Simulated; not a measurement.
# Ti2F6, r2SCAN: a self-consistent calculation at fixed positions

Program: an electronic-structure code (development build), plane waves with its own PAW datasets. The cell is a known structure type with other elements put in, at an estimated volume. It was generated, and needn't be a real material.

## Input

Lengths are in Å, energies in eV and positions fractional. Keys for the starting density, mixing and convergence are left out.

```yaml
crystal:
  lattice:
    - [3.94422552, 0.0, 0.0]
    - [0.0, 3.94422552, 0.0]
    - [0.0, 0.0, 7.88845103]
  atoms:
    - { symbol: Ti, position: [0.0, 0.0, 0.0], spin: 1.0 }
    - { symbol: Ti, position: [0.0, 0.0, 0.5], spin: 1.0 }
    - { symbol: F, position: [0.5, 0.0, 0.0] }
    - { symbol: F, position: [0.5, 0.0, 0.5] }
    - { symbol: F, position: [0.0, 0.5, 0.0] }
    - { symbol: F, position: [0.0, 0.5, 0.5] }
    - { symbol: F, position: [0.0, 0.0, 0.25] }
    - { symbol: F, position: [0.0, 0.0, 0.75] }
kpoints:
  mp_grid: { grid: [5, 5, 3], shift: [0.0, 0.0, 0.5] }
magnetization:
  spin_polarized: true
scf:
  occupations: { method: fermi_dirac }
hamiltonian:
  pseudopotentials: { kind: paw }
  xc: r2scan
basis:
  ecutwfc: 500
```

## Result

- Free energy: -9879.0534 eV per cell, -1234.8817 eV per atom (its zero depends on the PAW datasets)
- Energy extrapolated to zero smearing: -9878.9936 eV per cell
- Valence electrons: 66
- k-points at the start of the run: 38 (the crystal's symmetry wasn't imposed)
- Spin: collinear
- Total spin moment of the cell: about 2.0 μB

Electrons near each atom are the smooth valence density's integral over a sphere (radii in Å: Ti 1.40, F 0.96). The spheres may overlap, only waves up to 11 Å⁻¹ are summed, and the values aren't ionic charges. The spin moments are the program's own, from other spheres that don't overlap.

| Atom | Electrons | Spin moment, μB |
|---|---|---|
| Ti 1 | 11.46 | 0.73 |
| Ti 2 | 11.46 | 0.73 |
| F 3 | 6.78 | -0.01 |
| F 4 | 6.78 | -0.01 |
| F 5 | 6.78 | -0.01 |
| F 6 | 6.78 | -0.01 |
| F 7 | 6.78 | 0.00 |
| F 8 | 6.78 | 0.00 |

Long-wave Fourier components of the smooth valence density, as its integral over the cell times exp(-iG·r), in electrons:

| h k l | d, Å | Re | Im |
|---|---|---|---|
| 0 1 0 | 3.944 | 29.2 | 0.00 |
| 1 0 0 | 3.944 | 29.2 | 0.00 |
| 0 0 2 | 3.944 | 29.1 | 0.00 |
| 1 1 0 | 2.789 | 2.97 | 0.00 |
| 1 -1 0 | 2.789 | 2.97 | 0.00 |
| 0 1 2 | 2.789 | 2.95 | 0.00 |
| 0 1 -2 | 2.789 | 2.95 | 0.00 |
| 1 0 2 | 2.789 | 2.95 | 0.00 |
| 1 0 -2 | 2.789 | 2.95 | 0.00 |
| 1 1 1 | 2.630 | 0.09 | 0.00 |
| 1 1 -1 | 2.630 | 0.09 | 0.00 |
| 1 -1 1 | 2.630 | -0.09 | 0.00 |
| 1 -1 -1 | 2.630 | -0.09 | 0.00 |
| 1 1 2 | 2.277 | -16.0 | 0.00 |

This state isn't known to be the ground state.
